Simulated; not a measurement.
# O6V2Cu2, PBE +U: a self-consistent calculation at fixed positions

Program: an electronic-structure code (development build), plane waves with its own PAW datasets. The cell matches entry 1526340 of the Crystallography Open Database, at 1.034 times its volume per atom.

## Input

Lengths are in Å, energies in eV and positions fractional. Keys for the starting density, mixing and convergence are left out.

```yaml
crystal:
  lattice:
    - [10.03906789, 0.0, 0.0]
    - [2.40041017, 4.90635531, 0.0]
    - [-2.43288558, 1.15937827, 4.17560799]
  atoms:
    - { symbol: O, position: [0.1773, 0.2248, 0.9717] }
    - { symbol: O, position: [0.6773, 0.2248, 0.9717] }
    - { symbol: V, position: [0.10435, 0.9368, 0.852] }
    - { symbol: V, position: [0.60435, 0.9368, 0.852] }
    - { symbol: O, position: [0.0056, 0.7636, 0.5628] }
    - { symbol: O, position: [0.5056, 0.7636, 0.5628] }
    - { symbol: O, position: [0.1367, 0.7679, 0.2073] }
    - { symbol: O, position: [0.6367, 0.7679, 0.2073] }
    - { symbol: Cu, position: [0.1107, 0.429, 0.3612] }
    - { symbol: Cu, position: [0.6107, 0.429, 0.3612] }
kpoints:
  mp_grid: { grid: [3, 4, 4], shift: [0.5, 0.5, 0.5] }
magnetization:
  spin_polarized: true
scf:
  occupations: { method: fermi_dirac, width: 0.0557 }
hamiltonian:
  pseudopotentials: { kind: paw }
  xc: pbe
  hubbard:
    projectors: all-electron-ortho-atomic
    sites:
      - { species: Cu, l: d, u: 5.76, j: 0.72 }
      - { species: V, l: d, u: 6.48, j: 0.75 }
basis:
  ecutwfc: 420
```

## Result

- Free energy: -22458.9754 eV per cell, -2245.8975 eV per atom (its zero depends on the PAW datasets)
- Energy extrapolated to zero smearing: -22458.9599 eV per cell
- Valence electrons: 100
- k-points at the start of the run: 24
- Spin: collinear
- Total spin moment of the cell: about 0.0 μB

Electrons near each atom are the smooth valence density's integral over a sphere (radii in Å: O 0.95, V 1.40, Cu 1.40). The spheres may overlap, only waves up to 11 Å⁻¹ are summed, and the values aren't ionic charges. The spin moments are the program's own, from other spheres that don't overlap.

| Atom | Electrons | Spin moment, μB |
|---|---|---|
| O 1 | 5.40 | -0.50 |
| O 2 | 5.40 | -0.50 |
| V 3 | 12.58 | 1.13 |
| V 4 | 12.58 | 1.13 |
| O 5 | 5.50 | -0.49 |
| O 6 | 5.50 | -0.49 |
| O 7 | 5.52 | -0.41 |
| O 8 | 5.52 | -0.41 |
| Cu 9 | 17.96 | -0.17 |
| Cu 10 | 17.96 | -0.17 |

Long-wave Fourier components of the smooth valence density, as the integral over the cell of the density times exp(-iG·r), in electrons:

| h k l | d, Å | Re | Im |
|---|---|---|---|
| 0 1 0 | 4.728 | -7.49 | 4.46 |
| 0 0 1 | 4.176 | -5.64 | -13.6 |
| 2 0 -1 | 4.136 | 0.59 | -5.02 |
| 2 1 0 | 4.135 | -4.59 | 23.7 |
| 2 0 0 | 3.788 | 12.8 | -67.8 |
| 2 1 -1 | 3.666 | -12.8 | -42.7 |
| 0 1 1 | 3.652 | 20.8 | 31.0 |
| 0 1 -1 | 2.782 | 33.7 | -32.8 |
| 2 -1 -1 | 2.752 | -40.3 | -26.5 |
| 2 2 0 | 2.704 | 35.3 | -3.05 |
| 2 1 1 | 2.521 | 29.7 | -13.7 |
| 4 1 -1 | 2.508 | -26.5 | -8.65 |
| 2 0 -2 | 2.485 | -36.7 | 7.12 |
| 2 -1 0 | 2.423 | 2.82 | -1.14 |

This state isn't known to be the ground state.
